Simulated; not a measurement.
# In5IrYb, PBE: a self-consistent calculation at fixed positions

Program: an electronic-structure code (development build), plane waves with its own PAW datasets. The cell is strained, with displaced atoms. It was generated, and needn't be a real material.

## Input

Lengths are in Å, energies in eV and positions fractional. Keys for the starting density, mixing and convergence are left out.

```yaml
crystal:
  lattice:
    - [4.65564, 0.000185, 0.001957]
    - [0.000185, 4.639805, 0.000403]
    - [0.003135, 0.000646, 7.444938]
  atoms:
    - { symbol: In, position: [0.50925, 0.513575, 0.002026] }
    - { symbol: Ir, position: [0.997291, 0.011003, 0.499587], spin: 1.0 }
    - { symbol: In, position: [0.47451, 0.021052, 0.299263] }
    - { symbol: In, position: [0.039953, 0.505124, 0.30203] }
    - { symbol: In, position: [0.471873, 0.013342, 0.685882] }
    - { symbol: In, position: [0.009171, 0.482706, 0.704158] }
    - { symbol: Yb, position: [0.988557, 0.017883, 0.995001], spin: -1.0 }
kpoints:
  mp_grid: { grid: [4, 4, 3], shift: [0.5, 0.0, 0.0] }
magnetization:
  spin_polarized: true
scf:
  occupations: { method: methfessel_paxton, width: 0.0446 }
hamiltonian:
  pseudopotentials: { kind: paw }
  xc: pbe
basis:
  ecutwfc: 420
```

## Result

- Free energy: -53721.4308 eV per cell, -7674.4901 eV per atom (its zero depends on the PAW datasets)
- Energy extrapolated to zero smearing: -53721.4307 eV per cell
- Valence electrons: 106
- k-points at the start of the run: 24
- Spin: collinear, with every site's spin moment under 0.01 μB

Electrons near each atom are the smooth valence density's integral over a sphere (radii in Å: In 1.40, Ir 1.40, Yb 1.40). The spheres may overlap, only waves up to 11 Å⁻¹ are summed, and the values aren't ionic charges.

| Atom | Electrons |
|---|---|
| In 1 | 11.49 |
| Ir 2 | 16.06 |
| In 3 | 11.58 |
| In 4 | 11.55 |
| In 5 | 11.59 |
| In 6 | 11.56 |
| Yb 7 | 22.09 |

Long-wave Fourier components of the smooth valence density, as the integral over the cell of the density times exp(-iG·r), in electrons:

| h k l | d, Å | Re | Im |
|---|---|---|---|
| 0 0 1 | 7.445 | 3.17 | 0.27 |
| 1 0 0 | 4.656 | 23.4 | -4.18 |
| 0 1 0 | 4.640 | 23.3 | -5.25 |
| 1 0 1 | 3.949 | -3.70 | 5.02 |
| 1 0 -1 | 3.946 | -0.48 | 2.27 |
| 0 1 1 | 3.938 | -2.92 | 0.75 |
| 0 1 -1 | 3.937 | -4.65 | 0.03 |
| 0 0 2 | 3.723 | 11.3 | 0.31 |
| 1 1 0 | 3.287 | 3.88 | -1.59 |
| 1 -1 0 | 3.286 | 4.21 | 2.98 |
| 1 1 1 | 3.007 | 26.4 | -1.11 |
| 1 -1 1 | 3.007 | 23.3 | 3.32 |
| 1 -1 -1 | 3.006 | 23.3 | 2.52 |
| 1 1 -1 | 3.006 | 20.8 | -1.72 |

This state isn't known to be the ground state.
